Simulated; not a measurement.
# K2PtCl6, r2SCAN: a self-consistent calculation at fixed positions

Program: an electronic-structure code (development build), plane waves with its own PAW datasets. The cell is strained, with displaced atoms. It was generated, and needn't be a real material.

## Input

Lengths are in Å, energies in eV and positions fractional. Keys for the starting density, mixing and convergence are left out.

```yaml
crystal:
  lattice:
    - [0.144437, 4.687537, 4.803514]
    - [5.003711, -0.059096, 5.007047]
    - [4.890135, 4.777494, 0.05448]
  atoms:
    - { symbol: K, position: [0.230968, 0.269852, 0.249832] }
    - { symbol: K, position: [0.733989, 0.772079, 0.761679] }
    - { symbol: Pt, position: [0.009672, 0.960559, 0.025713] }
    - { symbol: Cl, position: [0.771534, 0.279669, 0.199341] }
    - { symbol: Cl, position: [0.226253, 0.774008, 0.231206] }
    - { symbol: Cl, position: [0.239929, 0.77346, 0.777039] }
    - { symbol: Cl, position: [0.732824, 0.230418, 0.79929] }
    - { symbol: Cl, position: [0.215873, 0.22932, 0.730421] }
    - { symbol: Cl, position: [0.767254, 0.799634, 0.188755] }
kpoints:
  mp_grid: { grid: [4, 3, 3], shift: [0.5, 0.0, 0.0] }
magnetization:
  spin_polarized: false
scf:
  occupations: { method: cold, width: 0.0356 }
  lower_state_search: "off"
hamiltonian:
  pseudopotentials: { kind: paw }
  xc: r2scan
basis:
  ecutwfc: 500
```

## Result

- Free energy: -22132.3774 eV per cell, -2459.1530 eV per atom (its zero depends on the PAW datasets)
- Energy extrapolated to zero smearing: -22132.3774 eV per cell
- Valence electrons: 78
- k-points at the start of the run: 18
- Spin: not polarised

Electrons near each atom are the smooth valence density's integral over a sphere (radii in Å: K 1.40, Pt 1.40, Cl 1.28). The spheres may overlap, only waves up to 11 Å⁻¹ are summed, and the values aren't ionic charges.

| Atom | Electrons |
|---|---|
| K 1 | 7.80 |
| K 2 | 7.80 |
| Pt 3 | 17.99 |
| Cl 4 | 6.21 |
| Cl 5 | 6.62 |
| Cl 6 | 6.42 |
| Cl 7 | 6.26 |
| Cl 8 | 6.28 |
| Cl 9 | 6.68 |

Long-wave Fourier components of the smooth valence density, as the integral over the cell of the density times exp(-iG·r), in electrons:

| h k l | d, Å | Re | Im |
|---|---|---|---|
| 0 1 0 | 5.727 | 18.8 | 3.26 |
| 1 1 1 | 5.634 | 19.8 | 0.83 |
| 0 0 1 | 5.556 | 22.1 | -2.02 |
| 1 0 0 | 5.418 | 18.3 | -0.73 |
| 1 1 0 | 4.871 | 11.6 | 2.44 |
| 0 1 1 | 4.870 | 11.7 | 5.14 |
| 1 0 1 | 4.760 | 10.7 | -0.90 |
| 1 2 1 | 3.539 | 15.7 | 2.76 |
| 0 1 -1 | 3.459 | 14.7 | 3.84 |
| 1 1 2 | 3.417 | 14.6 | 2.03 |
| 1 -1 0 | 3.391 | 13.9 | -2.07 |
| 1 0 -1 | 3.356 | 15.0 | 6.95 |
| 2 1 1 | 3.353 | 15.4 | -4.32 |
| 1 2 0 | 2.999 | 6.31 | 5.59 |

This state isn't known to be the ground state.
